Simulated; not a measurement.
# Pr2As4Cu2, a composed functional: a self-consistent calculation at fixed positions

Program: an electronic-structure code (development build), plane waves with its own PAW datasets. The cell is a known structure type with other elements put in, then strained and with its atoms displaced. It was generated, and needn't be a real material.

## Input

Lengths are in Å, energies in eV and positions fractional. Keys for the starting density, mixing and convergence are left out.

```yaml
crystal:
  lattice:
    - [3.807613, 0.009104, -0.016984]
    - [0.009104, 3.858827, -0.040309]
    - [-0.043073, -0.102227, 9.851434]
  atoms:
    - { symbol: Pr, position: [0.234078, 0.238168, 0.233767] }
    - { symbol: Pr, position: [0.755516, 0.824227, 0.773031] }
    - { symbol: As, position: [0.754558, 0.201718, 0.976774] }
    - { symbol: As, position: [0.24102, 0.769581, 0.001007] }
    - { symbol: As, position: [0.738494, 0.748178, 0.33807] }
    - { symbol: As, position: [0.237266, 0.246037, 0.654259] }
    - { symbol: Cu, position: [0.76368, 0.214352, 0.491602] }
    - { symbol: Cu, position: [0.280445, 0.766774, 0.47095] }
kpoints:
  mp_grid: { grid: [5, 5, 2], shift: [0.0, 0.0, 0.0] }
magnetization:
  spin_polarized: false
scf:
  occupations: { method: fermi_dirac }
  lower_state_search: standard
hamiltonian:
  pseudopotentials: { kind: paw }
  xc: { exchange: r2scan, correlation: pbe }
basis:
  ecutwfc: 500
```

## Result

- Free energy: -46616.3264 eV per cell, -5827.0408 eV per atom (its zero depends on the PAW datasets)
- Energy extrapolated to zero smearing: -46616.0611 eV per cell
- Valence electrons: 124
- k-points at the start of the run: 26
- Spin: not polarised

Electrons near each atom are the smooth valence density's integral over a sphere (radii in Å: Pr 1.40, As 1.40, Cu 1.40). The spheres may overlap, only waves up to 11 Å⁻¹ are summed, and the values aren't ionic charges.

| Atom | Electrons |
|---|---|
| Pr 1 | 10.54 |
| Pr 2 | 10.69 |
| As 3 | 14.40 |
| As 4 | 14.28 |
| As 5 | 14.66 |
| As 6 | 14.41 |
| Cu 7 | 18.86 |
| Cu 8 | 18.94 |

Long-wave Fourier components of the smooth valence density, as its integral over the cell times exp(-iG·r), in electrons:

| h k l | d, Å | Re | Im |
|---|---|---|---|
| 0 0 1 | 9.850 | -20.8 | -2.76 |
| 0 0 2 | 4.925 | 29.6 | 11.7 |
| 0 1 0 | 3.858 | 14.3 | -0.03 |
| 1 0 0 | 3.808 | 0.41 | 0.32 |
| 0 1 -1 | 3.618 | -9.40 | -1.84 |
| 0 1 1 | 3.567 | 9.44 | 4.09 |
| 1 0 -1 | 3.562 | 1.19 | -1.29 |
| 1 0 1 | 3.541 | 3.97 | 1.70 |
| 0 0 3 | 3.283 | 8.83 | -4.16 |
| 0 1 -2 | 3.068 | 28.1 | -2.10 |
| 1 0 -2 | 3.025 | 19.5 | 2.13 |
| 0 1 2 | 3.007 | -16.0 | 2.04 |
| 1 0 2 | 2.999 | -21.8 | -2.37 |
| 1 1 0 | 2.716 | 18.0 | -0.54 |

This state isn't known to be the ground state.
